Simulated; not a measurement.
# S2Pr2F2, PBE: a self-consistent calculation at fixed positions

Program: an electronic-structure code (development build), plane waves with its own PAW datasets. The cell is disordered. It was generated, and needn't be a real material.

## Input

Lengths are in Å, energies in eV and positions fractional. Keys for the starting density, mixing and convergence are left out.

```yaml
crystal:
  lattice:
    - [5.964528, 0.043089, 0.834464]
    - [0.876458, 4.742987, -0.36101]
    - [0.857012, 1.021124, 5.01573]
  atoms:
    - { symbol: S, position: [0.203747, 0.336168, 0.594572] }
    - { symbol: S, position: [0.611469, 0.701552, 0.443549] }
    - { symbol: Pr, position: [0.595826, 0.346362, 0.999836] }
    - { symbol: F, position: [0.25457, 0.771653, 0.722317] }
    - { symbol: F, position: [0.734864, 0.859359, 0.733059] }
    - { symbol: Pr, position: [0.09895, 0.91435, 0.255416] }
kpoints:
  mp_grid: { grid: [3, 4, 4], shift: [0.0, 0.5, 0.5] }
magnetization:
  spin_polarized: false
scf:
  occupations: { method: fermi_dirac }
  lower_state_search: "off"
hamiltonian:
  pseudopotentials: { kind: paw }
  xc: pbe
basis:
  ecutwfc: 420
```

## Result

- Free energy: -17291.8802 eV per cell, -2881.9800 eV per atom (its zero depends on the PAW datasets)
- Energy extrapolated to zero smearing: -17291.3707 eV per cell
- Valence electrons: 52
- k-points at the start of the run: 24
- Spin: not polarised

Electrons near each atom are the smooth valence density's integral over a sphere (radii in Å: S 1.32, Pr 1.40, F 0.96). The spheres may overlap, only waves up to 11 Å⁻¹ are summed, and the values aren't ionic charges.

| Atom | Electrons |
|---|---|
| S 1 | 5.11 |
| S 2 | 5.16 |
| Pr 3 | 10.25 |
| F 4 | 6.64 |
| F 5 | 6.65 |
| Pr 6 | 10.26 |

Long-wave Fourier components of the smooth valence density, as its integral over the cell times exp(-iG·r), in electrons:

| h k l | d, Å | Re | Im |
|---|---|---|---|
| 1 0 0 | 5.692 | -3.21 | -1.71 |
| 0 0 1 | 4.926 | -1.22 | 4.68 |
| 0 1 0 | 4.735 | 3.83 | 9.03 |
| 1 0 1 | 4.380 | -6.64 | 0.53 |
| 1 1 0 | 3.918 | 10.3 | 1.94 |
| 0 1 1 | 3.607 | -6.20 | -9.78 |
| 1 1 1 | 3.593 | 5.22 | -2.82 |
| 1 -1 0 | 3.414 | 5.94 | -5.23 |
| 1 0 -1 | 3.296 | -2.52 | 9.15 |
| 0 1 -1 | 3.248 | 2.17 | -5.60 |
| 1 -1 1 | 2.936 | -11.7 | -11.9 |
| 2 0 0 | 2.846 | -8.54 | -14.3 |
| 2 0 1 | 2.831 | 0.23 | -14.6 |
| 1 1 -1 | 2.719 | 10.0 | 7.92 |

This state isn't known to be the ground state.
